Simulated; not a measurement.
# P6Cd, PBE: a self-consistent calculation at fixed positions

Program: an electronic-structure code (development build), plane waves with its own PAW datasets. The system is an isolated atom, molecule or cluster in a periodic box.

## Input

Lengths are in Å, energies in eV and positions fractional. Keys for the starting density, mixing and convergence are left out.

```yaml
crystal:
  lattice:
    - [12.42901, 0.0, 0.0]
    - [0.0, 12.509926, 0.0]
    - [0.0, 0.0, 13.255508]
  atoms:
    - { symbol: P, position: [0.437865817, 0.431388378, 0.325751707], spin: 0.1429 }
    - { symbol: P, position: [0.333491151, 0.632657189, 0.511132056], spin: 0.1429 }
    - { symbol: P, position: [0.627579716, 0.655222236, 0.395627836], spin: 0.1429 }
    - { symbol: Cd, position: [0.499001775, 0.499992754, 0.500460832], spin: 0.1429 }
    - { symbol: P, position: [0.666508849, 0.367926952, 0.487854773], spin: 0.1429 }
    - { symbol: P, position: [0.560284889, 0.56801974, 0.674248293], spin: 0.1429 }
    - { symbol: P, position: [0.371885175, 0.344777764, 0.60260308], spin: 0.1429 }
kpoints:
  mp_grid: { grid: [1, 1, 1], shift: [0.0, 0.0, 0.0] }
magnetization:
  spin_polarized: true
scf:
  occupations: { method: gaussian, width: 0.0943 }
hamiltonian:
  pseudopotentials: { kind: paw }
  xc: pbe
basis:
  ecutwfc: 420
total_charge: 1
```

## Result

- Free energy: -12766.0445 eV per cell, -1823.7206 eV per atom (its zero depends on the PAW datasets)
- Energy extrapolated to zero smearing: -12766.0425 eV per cell
- Valence electrons: 49
- k-points at the start of the run: 1
- Spin: collinear
- Total spin moment of the cell: about 7.0 μB

Electrons near each atom are the smooth valence density's integral over a sphere (radii in Å: P 1.39, Cd 1.40). The spheres may overlap, only waves up to 11 Å⁻¹ are summed, and the values aren't ionic charges. The spin moments are the program's own, from other spheres that don't overlap.

| Atom | Electrons | Spin moment, μB |
|---|---|---|
| P 1 | 3.76 | -0.80 |
| P 2 | 3.76 | 1.34 |
| P 3 | 3.73 | 1.69 |
| Cd 4 | 18.83 | 0.06 |
| P 5 | 3.76 | 1.36 |
| P 6 | 3.77 | -0.79 |
| P 7 | 3.74 | 1.66 |

Long-wave Fourier components of the smooth valence density, as its integral over the cell times exp(-iG·r), in electrons:

| h k l | d, Å | Re | Im |
|---|---|---|---|
| 0 0 1 | 13.255 | -40.2 | -0.01 |
| 0 1 0 | 12.510 | -39.0 | 0.00 |
| 1 0 0 | 12.429 | -38.8 | -0.18 |
| 0 1 1 | 9.098 | 33.0 | 0.00 |
| 0 1 -1 | 9.098 | 31.6 | 0.04 |
| 1 0 1 | 9.067 | 33.2 | 0.15 |
| 1 0 -1 | 9.067 | 30.4 | 0.20 |
| 1 1 0 | 8.817 | 31.4 | 0.15 |
| 1 -1 0 | 8.817 | 33.4 | 0.16 |
| 1 1 1 | 7.341 | -27.4 | -0.08 |
| 1 1 -1 | 7.341 | -27.9 | -0.22 |
| 1 -1 1 | 7.341 | -26.3 | -0.11 |
| 1 -1 -1 | 7.341 | -26.2 | -0.16 |
| 0 0 2 | 6.628 | 23.5 | -0.03 |

A later search on this cell and these settings reached a state 23 meV per atom lower, so the state above isn't the ground state.
